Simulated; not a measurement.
# Mo4Se6, r2SCANh: a self-consistent calculation at fixed positions

Program: an electronic-structure code (development build), plane waves with its own PAW datasets. The cell is a known structure type with other elements put in, at an estimated volume. It was generated, and needn't be a real material.

## Input

Lengths are in Å, energies in eV and positions fractional. Keys for the starting density, mixing and convergence are left out.

```yaml
crystal:
  lattice:
    - [0.0, 3.674813, 0.0]
    - [6.561119, -1.837406, 0.0]
    - [0.798134, 0.0, -9.014018]
  atoms:
    - { symbol: Mo, position: [0.6129, 0.2258, 0.5596] }
    - { symbol: Mo, position: [0.3871, 0.7742, 0.4404] }
    - { symbol: Mo, position: [0.201, 0.402, 0.8592] }
    - { symbol: Mo, position: [0.799, 0.598, 0.1408] }
    - { symbol: Se, position: [0.0289, 0.0578, 0.7116] }
    - { symbol: Se, position: [0.9711, 0.9422, 0.2884] }
    - { symbol: Se, position: [0.778, 0.556, 0.6594] }
    - { symbol: Se, position: [0.222, 0.444, 0.3406] }
    - { symbol: Se, position: [0.3747, 0.7494, 0.9637] }
    - { symbol: Se, position: [0.6253, 0.2506, 0.0363] }
kpoints:
  mp_grid: { grid: [4, 2, 1], shift: [0, 0, 0] }
magnetization:
  spin_polarized: false
scf:
  occupations: { method: fermi_dirac }
hamiltonian:
  pseudopotentials: { kind: paw }
  xc: r2scanh
basis:
  ecutwfc: 500
```

## Result

The hybrid ran on the mesh above. Its free energy and density were then corrected to a 5×3×2 mesh, by adding the change that an r2SCAN run showed between the two meshes.

- Free energy: -52734.8118 eV per cell, -5273.4812 eV per atom (its zero depends on the PAW datasets)
- Valence electrons: 152
- k-points at the start of the run: 6
- Spin: not polarised

Electrons near each atom are the smooth valence density's integral over a sphere (radii in Å: Mo 1.40, Se 1.40). The spheres may overlap, only waves up to 11 Å⁻¹ are summed, and the values aren't ionic charges.

| Atom | Electrons |
|---|---|
| Mo 1 | 12.52 |
| Mo 2 | 12.52 |
| Mo 3 | 12.46 |
| Mo 4 | 12.46 |
| Se 5 | 15.11 |
| Se 6 | 15.11 |
| Se 7 | 15.18 |
| Se 8 | 15.18 |
| Se 9 | 15.10 |
| Se 10 | 15.10 |

Long-wave Fourier components of the smooth valence density, as its integral over the cell times exp(-iG·r), in electrons:

| h k l | d, Å | Re | Im |
|---|---|---|---|
| 0 0 1 | 9.014 | -1.64 | 0.00 |
| 0 1 0 | 6.535 | -16.2 | 0.00 |
| 0 1 1 | 5.528 | 6.49 | 0.00 |
| 0 1 -1 | 5.082 | -20.1 | 0.00 |
| 0 0 2 | 4.507 | 0.35 | 0.00 |
| 0 1 2 | 3.873 | -15.4 | 0.00 |
| 0 1 -2 | 3.566 | 3.44 | 0.00 |
| 1 0 0 | 3.538 | 2.67 | 0.00 |
| 1 -1 0 | 3.538 | 2.68 | 0.00 |
| 1 0 1 | 3.320 | -11.3 | 0.00 |
| 1 -1 -1 | 3.320 | -11.3 | 0.00 |
| 0 2 0 | 3.268 | 1.38 | 0.00 |
| 1 0 -1 | 3.267 | -5.26 | 0.00 |
| 1 -1 1 | 3.267 | -5.27 | 0.00 |

This state isn't known to be the ground state.
